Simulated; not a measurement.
# W2Li2O8Ni, PBE: a self-consistent calculation at fixed positions

Program: an electronic-structure code (development build), plane waves with its own PAW datasets. The cell is disordered. It was generated, and needn't be a real material.

## Input

Lengths are in Å, energies in eV and positions fractional. Keys for the starting density, mixing and convergence are left out.

```yaml
crystal:
  lattice:
    - [5.076402, -0.504196, 0.677303]
    - [-1.142264, 4.719192, -0.447067]
    - [0.57913, -0.305525, 5.930063]
  atoms:
    - { symbol: W, position: [0.600549, 0.211043, 0.379995] }
    - { symbol: W, position: [0.646603, 0.759134, 0.880364] }
    - { symbol: Li, position: [0.289273, 0.287521, 0.094672] }
    - { symbol: Li, position: [0.150526, 0.807021, 0.6048] }
    - { symbol: O, position: [0.55535, 0.165755, 0.797185] }
    - { symbol: O, position: [0.892154, 0.229604, 0.016733] }
    - { symbol: O, position: [0.131583, 0.207286, 0.513782] }
    - { symbol: O, position: [0.162698, 0.477213, 0.859791] }
    - { symbol: O, position: [0.381475, 0.722626, 0.25526] }
    - { symbol: O, position: [0.168614, 0.92872, 0.278061] }
    - { symbol: O, position: [0.378304, 0.526609, 0.597004] }
    - { symbol: O, position: [0.034109, 0.553115, 0.233637] }
    - { symbol: Ni, position: [0.743629, 0.766249, 0.383237] }
kpoints:
  mp_grid: { grid: [4, 4, 3], shift: [0.0, 0.0, 0.0] }
magnetization:
  spin_polarized: false
scf:
  occupations: { method: gaussian, width: 0.0503 }
  lower_state_search: "off"
hamiltonian:
  pseudopotentials: { kind: paw }
  xc: pbe
basis:
  ecutwfc: 420
```

## Result

- Free energy: -31531.5915 eV per cell, -2425.5070 eV per atom (its zero depends on the PAW datasets)
- Energy extrapolated to zero smearing: -31531.5851 eV per cell
- Valence electrons: 100
- k-points at the start of the run: 26
- Spin: not polarised

Electrons near each atom are the smooth valence density's integral over a sphere (radii in Å: W 1.40, Li 1.40, O 0.95, Ni 1.38). The spheres may overlap, only waves up to 11 Å⁻¹ are summed, and the values aren't ionic charges.

| Atom | Electrons |
|---|---|
| W 1 | 12.07 |
| W 2 | 11.86 |
| Li 3 | 3.45 |
| Li 4 | 3.20 |
| O 5 | 5.44 |
| O 6 | 5.49 |
| O 7 | 5.45 |
| O 8 | 5.44 |
| O 9 | 5.59 |
| O 10 | 5.58 |
| O 11 | 5.57 |
| O 12 | 5.54 |
| Ni 13 | 17.91 |

Long-wave Fourier components of the smooth valence density, as its integral over the cell times exp(-iG·r), in electrons:

| h k l | d, Å | Re | Im |
|---|---|---|---|
| 0 0 1 | 5.779 | -12.1 | -14.6 |
| 1 0 0 | 4.755 | -9.00 | 9.97 |
| 0 1 0 | 4.569 | -1.70 | 10.2 |
| 1 0 1 | 4.071 | 8.58 | -7.61 |
| 1 -1 0 | 3.974 | 7.45 | 11.0 |
| 0 1 -1 | 3.758 | -11.6 | -0.09 |
| 1 -1 1 | 3.716 | -19.3 | 11.0 |
| 0 1 1 | 3.432 | 4.86 | -8.71 |
| 1 0 -1 | 3.371 | -0.28 | 2.89 |
| 1 -1 -1 | 2.960 | -3.12 | 7.04 |
| 0 0 2 | 2.889 | -3.41 | 25.3 |
| 1 1 0 | 2.876 | -12.3 | 5.11 |
| 1 0 2 | 2.708 | -19.0 | -3.33 |
| 1 -1 2 | 2.659 | 12.1 | 15.2 |

This state isn't known to be the ground state.
